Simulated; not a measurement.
# In2LuSi2, r2SCAN with spin-orbit coupling: a self-consistent calculation at fixed positions

Program: an electronic-structure code (development build), plane waves with its own PAW datasets. The cell is a known structure type with other elements put in, at an estimated volume. It was generated, and needn't be a real material.

## Input

Lengths are in Å, energies in eV and positions fractional. Keys for the starting density, mixing and convergence are left out.

```yaml
crystal:
  lattice:
    - [4.438403, 0.0, 0.0]
    - [-2.219201, 3.843774, 0.0]
    - [0.0, 0.0, 7.057701]
  atoms:
    - { symbol: In, position: [0.3333, 0.6667, 0.6415] }
    - { symbol: In, position: [0.6667, 0.3333, 0.3585] }
    - { symbol: Lu, position: [0.0, 0.0, 0.0] }
    - { symbol: Si, position: [0.3333, 0.6667, 0.25137] }
    - { symbol: Si, position: [0.6667, 0.3333, 0.74863] }
kpoints:
  mp_grid: { grid: [5, 5, 3], shift: [0.0, 0.0, 0.0] }
magnetization:
  noncollinear: true
  spin_orbit: true
scf:
  occupations: { method: fermi_dirac, width: 0.084 }
hamiltonian:
  pseudopotentials: { kind: paw_fr }
  xc: r2scan
basis:
  ecutwfc: 500
```

## Result

- Free energy: -27201.5436 eV per cell, -5440.3087 eV per atom (its zero depends on the PAW datasets)
- Energy extrapolated to zero smearing: -27201.5267 eV per cell
- Valence electrons: 59
- k-points at the start of the run: 24
- Spin: spinor wavefunctions, with every site's spin moment under 0.01 μB

Electrons near each atom are the smooth valence density's integral over a sphere (radii in Å: In 1.40, Lu 1.40, Si 1.40). The spheres may overlap, only waves up to 11 Å⁻¹ are summed, and the values aren't ionic charges.

| Atom | Electrons |
|---|---|
| In 1 | 11.55 |
| In 2 | 11.55 |
| Lu 3 | 22.67 |
| Si 4 | 3.32 |
| Si 5 | 3.32 |

Long-wave Fourier components of the smooth valence density, as its integral over the cell times exp(-iG·r), in electrons:

| h k l | d, Å | Re | Im |
|---|---|---|---|
| 0 0 1 | 7.058 | 8.28 | 0.00 |
| 0 1 0 | 3.844 | 8.35 | 0.00 |
| 1 0 0 | 3.844 | 8.35 | 0.00 |
| 1 -1 0 | 3.844 | 8.34 | 0.00 |
| 0 0 2 | 3.529 | 11.8 | 0.00 |
| 0 1 1 | 3.376 | 14.8 | 0.00 |
| 0 1 -1 | 3.376 | 32.1 | 0.00 |
| 1 0 1 | 3.376 | 32.1 | 0.00 |
| 1 0 -1 | 3.376 | 14.8 | 0.00 |
| 1 -1 1 | 3.376 | 14.8 | 0.00 |
| 1 -1 -1 | 3.376 | 32.1 | 0.00 |
| 0 1 2 | 2.599 | 28.7 | 0.00 |
| 0 1 -2 | 2.599 | 6.45 | 0.00 |
| 1 0 2 | 2.599 | 6.45 | 0.00 |

This state isn't known to be the ground state.
